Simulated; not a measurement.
# BiTl2Cl6, r2SCAN: a self-consistent calculation at fixed positions

Program: an electronic-structure code (development build), plane waves with its own PAW datasets. The cell is a known structure type with other elements put in, then strained and with its atoms displaced. It was generated, and needn't be a real material.

## Input

Lengths are in Å, energies in eV and positions fractional. Keys for the starting density, mixing and convergence are left out.

```yaml
crystal:
  lattice:
    - [0.00889, 5.001799, 5.089038]
    - [5.027555, 0.058909, 5.039019]
    - [4.962534, 4.88676, 0.123929]
  atoms:
    - { symbol: Bi, position: [0.997613, 0.991474, 0.011086] }
    - { symbol: Tl, position: [0.266462, 0.256367, 0.239058] }
    - { symbol: Tl, position: [0.764484, 0.737536, 0.751258] }
    - { symbol: Cl, position: [0.750014, 0.254504, 0.238283] }
    - { symbol: Cl, position: [0.229198, 0.766467, 0.245141] }
    - { symbol: Cl, position: [0.237226, 0.758892, 0.757078] }
    - { symbol: Cl, position: [0.756821, 0.243758, 0.762784] }
    - { symbol: Cl, position: [0.224683, 0.247778, 0.757763] }
    - { symbol: Cl, position: [0.76202, 0.756667, 0.243939] }
kpoints:
  mp_grid: { grid: [3, 3, 3], shift: [0.0, 0.5, 0.0] }
magnetization:
  spin_polarized: false
scf:
  occupations: { method: fermi_dirac }
  lower_state_search: "off"
hamiltonian:
  pseudopotentials: { kind: paw }
  xc: r2scan
basis:
  ecutwfc: 500
```

## Result

- Free energy: -41837.0466 eV per cell, -4648.5607 eV per atom (its zero depends on the PAW datasets)
- Energy extrapolated to zero smearing: -41837.0024 eV per cell
- Valence electrons: 83
- k-points at the start of the run: 14
- Spin: not polarised

Electrons near each atom are the smooth valence density's integral over a sphere (radii in Å: Bi 1.40, Tl 1.40, Cl 1.28). The spheres may overlap, only waves up to 11 Å⁻¹ are summed, and the values aren't ionic charges.

| Atom | Electrons |
|---|---|
| Bi 1 | 13.16 |
| Tl 2 | 11.08 |
| Tl 3 | 11.09 |
| Cl 4 | 6.26 |
| Cl 5 | 6.34 |
| Cl 6 | 6.27 |
| Cl 7 | 6.28 |
| Cl 8 | 6.28 |
| Cl 9 | 6.30 |

Long-wave Fourier components of the smooth valence density, as its integral over the cell times exp(-iG·r), in electrons:

| h k l | d, Å | Re | Im |
|---|---|---|---|
| 1 1 1 | 5.810 | 15.1 | -0.01 |
| 1 0 0 | 5.798 | 14.8 | 0.35 |
| 0 1 0 | 5.719 | 12.1 | 0.50 |
| 0 0 1 | 5.620 | 14.5 | -0.75 |
| 1 1 0 | 4.999 | 2.65 | 2.13 |
| 0 1 1 | 4.990 | 2.46 | -1.69 |
| 1 0 1 | 4.912 | 2.53 | 1.48 |
| 2 1 1 | 3.567 | 16.8 | -2.55 |
| 1 2 1 | 3.559 | 16.6 | -0.18 |
| 1 -1 0 | 3.521 | 16.5 | -3.07 |
| 1 0 -1 | 3.505 | 16.4 | -1.28 |
| 1 1 2 | 3.480 | 16.4 | -0.67 |
| 0 1 -1 | 3.444 | 16.1 | 0.58 |
| 2 2 1 | 3.049 | 5.52 | 0.60 |

This state isn't known to be the ground state.
